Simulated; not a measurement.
# LuSi2Ru2, r2SCAN0: a self-consistent calculation at fixed positions

Program: an electronic-structure code (development build), plane waves with its own PAW datasets. The cell is a crystal's, with a point defect. It was generated, and needn't be a real material.

## Input

Lengths are in Å, energies in eV and positions fractional. Keys for the starting density, mixing and convergence are left out.

```yaml
crystal:
  lattice:
    - [0.105875, 4.356485, 0.071947]
    - [4.06837, 0.105875, -0.09573]
    - [2.19611, 2.14927, -4.799552]
  atoms:
    - { symbol: Lu, position: [0.998101, 0.002994, 0.99176] }
    - { symbol: Si, position: [0.380581, 0.391166, 0.253093] }
    - { symbol: Ru, position: [0.627367, 0.615699, 0.757305] }
    - { symbol: Ru, position: [0.762111, 0.250719, 0.515356] }
    - { symbol: Si, position: [0.281189, 0.765192, 0.488817] }
kpoints:
  mp_grid: { grid: [3, 3, 2], shift: [0, 0, 0] }
magnetization:
  spin_polarized: false
scf:
  occupations: { method: fermi_dirac, width: 0.0934 }
hamiltonian:
  pseudopotentials: { kind: paw }
  xc: r2scan0
basis:
  ecutwfc: 500
```

## Result

The hybrid ran on the mesh above. Its free energy and density were then corrected to a 5×5×4 mesh, by adding the change that an r2SCAN run showed between the two meshes.

- Free energy: -27796.2688 eV per cell, -5559.2538 eV per atom (its zero depends on the PAW datasets)
- Valence electrons: 65
- k-points at the start of the run: 10
- Spin: not polarised

Electrons near each atom are the smooth valence density's integral over a sphere (radii in Å: Lu 1.40, Si 1.40, Ru 1.40). The spheres may overlap, only waves up to 11 Å⁻¹ are summed, and the values aren't ionic charges.

| Atom | Electrons |
|---|---|
| Lu 1 | 22.74 |
| Si 2 | 3.83 |
| Ru 3 | 15.65 |
| Ru 4 | 15.52 |
| Si 5 | 3.64 |

Long-wave Fourier components of the smooth valence density, as its integral over the cell times exp(-iG·r), in electrons:

| h k l | d, Å | Re | Im |
|---|---|---|---|
| 0 0 1 | 4.782 | 6.25 | 12.7 |
| 1 0 0 | 4.014 | 10.4 | 17.5 |
| 1 0 1 | 3.908 | 7.58 | -14.9 |
| 0 1 1 | 3.804 | 11.2 | 3.52 |
| 0 1 0 | 3.676 | 9.27 | -3.55 |
| 1 1 1 | 3.048 | 17.4 | 2.60 |
| 1 -1 0 | 2.895 | 16.7 | 0.68 |
| 1 0 -1 | 2.616 | 22.2 | -2.73 |
| 1 1 2 | 2.583 | 24.3 | 6.84 |
| 0 1 2 | 2.567 | 19.9 | -11.7 |
| 1 1 0 | 2.558 | 24.6 | -8.53 |
| 1 -1 -1 | 2.542 | 23.8 | -7.75 |
| 1 0 2 | 2.529 | 22.8 | 3.08 |
| 0 1 -1 | 2.452 | 19.3 | 11.8 |

This state isn't known to be the ground state.
